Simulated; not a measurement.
# Nb3Fe3Si3, r2SCAN: a self-consistent calculation at fixed positions

Program: an electronic-structure code (development build), plane waves with its own PAW datasets. The cell is a known structure type with other elements put in, at an estimated volume. It was generated, and needn't be a real material.

## Input

Lengths are in Å, energies in eV and positions fractional. Keys for the starting density, mixing and convergence are left out.

```yaml
crystal:
  lattice:
    - [6.304075, 0.0, 0.0]
    - [-3.152038, 5.45949, 0.0]
    - [0.0, 0.0, 3.491019]
  atoms:
    - { symbol: Nb, position: [0.589, 0.0, 0.5] }
    - { symbol: Nb, position: [0.411, 0.411, 0.5] }
    - { symbol: Nb, position: [0.0, 0.589, 0.5] }
    - { symbol: Fe, position: [0.242, 0.0, 0.0] }
    - { symbol: Fe, position: [0.758, 0.758, 0.0] }
    - { symbol: Fe, position: [0.0, 0.242, 0.0] }
    - { symbol: Si, position: [0.3333, 0.6667, 0.0] }
    - { symbol: Si, position: [0.6667, 0.3333, 0.0] }
    - { symbol: Si, position: [0.0, 0.0, 0.5] }
kpoints:
  mp_grid: { grid: [4, 4, 5], shift: [0.0, 0.0, 0.0] }
magnetization:
  spin_polarized: false
scf:
  occupations: { method: fermi_dirac, width: 0.0638 }
  lower_state_search: "off"
hamiltonian:
  pseudopotentials: { kind: paw }
  xc: r2scan
basis:
  ecutwfc: 500
```

## Result

- Free energy: -29069.3468 eV per cell, -3229.9274 eV per atom (its zero depends on the PAW datasets)
- Energy extrapolated to zero smearing: -29069.2838 eV per cell
- Valence electrons: 99
- k-points at the start of the run: 21
- Spin: not polarised

Electrons near each atom are the smooth valence density's integral over a sphere (radii in Å: Nb 1.40, Fe 1.40, Si 1.40). The spheres may overlap, only waves up to 11 Å⁻¹ are summed, and the values aren't ionic charges.

| Atom | Electrons |
|---|---|
| Nb 1 | 11.47 |
| Nb 2 | 11.47 |
| Nb 3 | 11.47 |
| Fe 4 | 16.25 |
| Fe 5 | 16.25 |
| Fe 6 | 16.25 |
| Si 7 | 4.08 |
| Si 8 | 4.08 |
| Si 9 | 4.30 |

Long-wave Fourier components of the smooth valence density, as the integral over the cell of the density times exp(-iG·r), in electrons:

| h k l | d, Å | Re | Im |
|---|---|---|---|
| 0 1 0 | 5.460 | 8.53 | 0.00 |
| 1 0 0 | 5.460 | 8.53 | 0.00 |
| 1 -1 0 | 5.460 | 8.53 | 0.00 |
| 0 0 1 | 3.491 | 15.2 | 0.00 |
| 1 1 0 | 3.152 | -15.8 | -8.46 |
| 1 -2 0 | 3.152 | -15.8 | -8.46 |
| 2 -1 0 | 3.152 | -15.8 | 8.46 |
| 0 1 1 | 2.941 | 15.0 | 0.00 |
| 0 1 -1 | 2.941 | 15.0 | 0.00 |
| 1 0 1 | 2.941 | 15.0 | 0.00 |
| 1 0 -1 | 2.941 | 15.0 | 0.00 |
| 1 -1 1 | 2.941 | 15.0 | 0.00 |
| 1 -1 -1 | 2.941 | 15.0 | 0.00 |
| 0 2 0 | 2.730 | 0.49 | 0.00 |

This state isn't known to be the ground state. Spin polarisation was switched off, and a magnetic state may lie much lower.
